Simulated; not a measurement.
# Al2H6, Hartree-Fock: a self-consistent calculation at fixed positions

Program: an electronic-structure code (development build), plane waves with its own PAW datasets. The cell matches entry 1523717 of the Crystallography Open Database, at 1.026 times its volume per atom.

## Input

Lengths are in Å, energies in eV and positions fractional. Keys for the starting density, mixing and convergence are left out.

```yaml
crystal:
  lattice:
    - [4.262593, 0.0, 0.0]
    - [-2.131296, 3.691514, 0.0]
    - [-2.131296, 1.230505, 3.77956]
  atoms:
    - { symbol: Al, position: [0.0, 0.0, 0.0] }
    - { symbol: Al, position: [0.5, 0.5, 0.5] }
    - { symbol: H, position: [0.88, 0.75, 0.75] }
    - { symbol: H, position: [0.25, 0.38, 0.75] }
    - { symbol: H, position: [0.62, 0.12, 0.75] }
    - { symbol: H, position: [0.12, 0.25, 0.25] }
    - { symbol: H, position: [0.75, 0.62, 0.25] }
    - { symbol: H, position: [0.38, 0.88, 0.25] }
kpoints:
  mp_grid: { grid: [3, 3, 3], shift: [0, 0, 0] }
magnetization:
  spin_polarized: false
scf:
  occupations: { method: gaussian, width: 0.0136 }
hamiltonian:
  pseudopotentials: { kind: paw }
  xc: hf
basis:
  ecutwfc: 420
```

## Result

The hybrid ran on the mesh above. Its free energy and density were then corrected to a 5×5×5 mesh, by adding the change that a PBE run showed between the two meshes.

- Free energy: -1145.6181 eV per cell, -143.2023 eV per atom (its zero depends on the PAW datasets)
- Valence electrons: 12
- k-points at the start of the run: 6
- Spin: not polarised

Electrons near each atom are the smooth valence density's integral over a sphere (radii in Å: Al 1.40, H 0.66). The spheres may overlap, only waves up to 11 Å⁻¹ are summed, and the values aren't ionic charges.

| Atom | Electrons |
|---|---|
| Al 1 | 2.73 |
| Al 2 | 2.73 |
| H 3 | 0.82 |
| H 4 | 0.82 |
| H 5 | 0.82 |
| H 6 | 0.82 |
| H 7 | 0.82 |
| H 8 | 0.82 |

Long-wave Fourier components of the smooth valence density, as its integral over the cell times exp(-iG·r), in electrons:

| h k l | d, Å | Re | Im |
|---|---|---|---|
| 0 1 1 | 3.094 | 1.60 | 0.00 |
| 1 0 -1 | 3.094 | 1.60 | 0.00 |
| 1 -1 0 | 3.094 | 1.60 | 0.00 |
| 0 1 -1 | 2.248 | -0.60 | 0.00 |
| 1 -1 -2 | 2.248 | -0.60 | 0.00 |
| 1 0 1 | 2.248 | -0.60 | 0.00 |
| 1 -2 -1 | 2.131 | -1.84 | 0.00 |
| 1 1 0 | 2.131 | -1.84 | 0.00 |
| 2 -1 -1 | 2.131 | -1.84 | 0.00 |
| 0 0 2 | 1.890 | -3.38 | 0.00 |
| 1 -2 0 | 1.857 | -2.47 | 0.00 |
| 1 1 1 | 1.857 | -2.47 | 0.00 |
| 1 1 -1 | 1.857 | 2.47 | 0.00 |
| 1 -2 -2 | 1.857 | 2.47 | 0.00 |

This state isn't known to be the ground state.
